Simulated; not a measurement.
# Ga2CaCl2, LDA: a self-consistent calculation at fixed positions

Program: an electronic-structure code (development build), plane waves with its own PAW datasets. The cell is a known structure type with other elements put in, then strained and with its atoms displaced. It was generated, and needn't be a real material.

## Input

Lengths are in Å, energies in eV and positions fractional. Keys for the starting density, mixing and convergence are left out.

```yaml
crystal:
  lattice:
    - [0.026015, 4.608539, 0.005262]
    - [4.69239, 0.026015, 0.010539]
    - [2.345635, 2.310503, -5.968596]
  atoms:
    - { symbol: Ga, position: [0.409649, 0.390295, 0.204336] }
    - { symbol: Ga, position: [0.617141, 0.601964, 0.770501] }
    - { symbol: Ca, position: [0.993438, 0.015524, 0.003332] }
    - { symbol: Cl, position: [0.747179, 0.255792, 0.503175] }
    - { symbol: Cl, position: [0.235034, 0.757568, 0.499544] }
kpoints:
  mp_grid: { grid: [4, 4, 3], shift: [0.0, 0.5, 0.0] }
magnetization:
  spin_polarized: false
scf:
  occupations: { method: cold, width: 0.0182 }
  lower_state_search: "off"
hamiltonian:
  pseudopotentials: { kind: paw }
  xc: lda
basis:
  ecutwfc: 420
```

## Result

- Free energy: -11277.0296 eV per cell, -2255.4059 eV per atom (its zero depends on the PAW datasets)
- Energy extrapolated to zero smearing: -11277.0294 eV per cell
- Valence electrons: 50
- k-points at the start of the run: 24
- Spin: not polarised

Electrons near each atom are the smooth valence density's integral over a sphere (radii in Å: Ga 1.40, Ca 1.40, Cl 1.28). The spheres may overlap, only waves up to 11 Å⁻¹ are summed, and the values aren't ionic charges.

| Atom | Electrons |
|---|---|
| Ga 1 | 11.73 |
| Ga 2 | 11.74 |
| Ca 3 | 8.24 |
| Cl 4 | 6.14 |
| Cl 5 | 6.13 |

Long-wave Fourier components of the smooth valence density, as its integral over the cell times exp(-iG·r), in electrons:

| h k l | d, Å | Re | Im |
|---|---|---|---|
| 0 0 1 | 5.976 | 1.10 | 0.30 |
| 0 1 0 | 4.374 | -9.78 | -1.12 |
| 0 1 1 | 4.361 | -9.27 | -2.51 |
| 1 0 0 | 4.303 | -9.48 | 1.71 |
| 1 0 1 | 4.297 | -9.62 | 0.21 |
| 1 1 1 | 3.306 | 16.9 | -0.13 |
| 1 -1 0 | 3.270 | 16.7 | -2.00 |
| 0 1 -1 | 3.044 | 13.4 | -0.86 |
| 0 1 2 | 3.030 | 13.7 | 0.73 |
| 1 0 -1 | 3.017 | 13.0 | -0.88 |
| 1 0 2 | 3.011 | 14.6 | 0.65 |
| 0 0 2 | 2.988 | -3.61 | -2.96 |
| 1 1 0 | 2.899 | 16.5 | -0.48 |
| 1 1 2 | 2.887 | 14.8 | -0.26 |

This state isn't known to be the ground state.
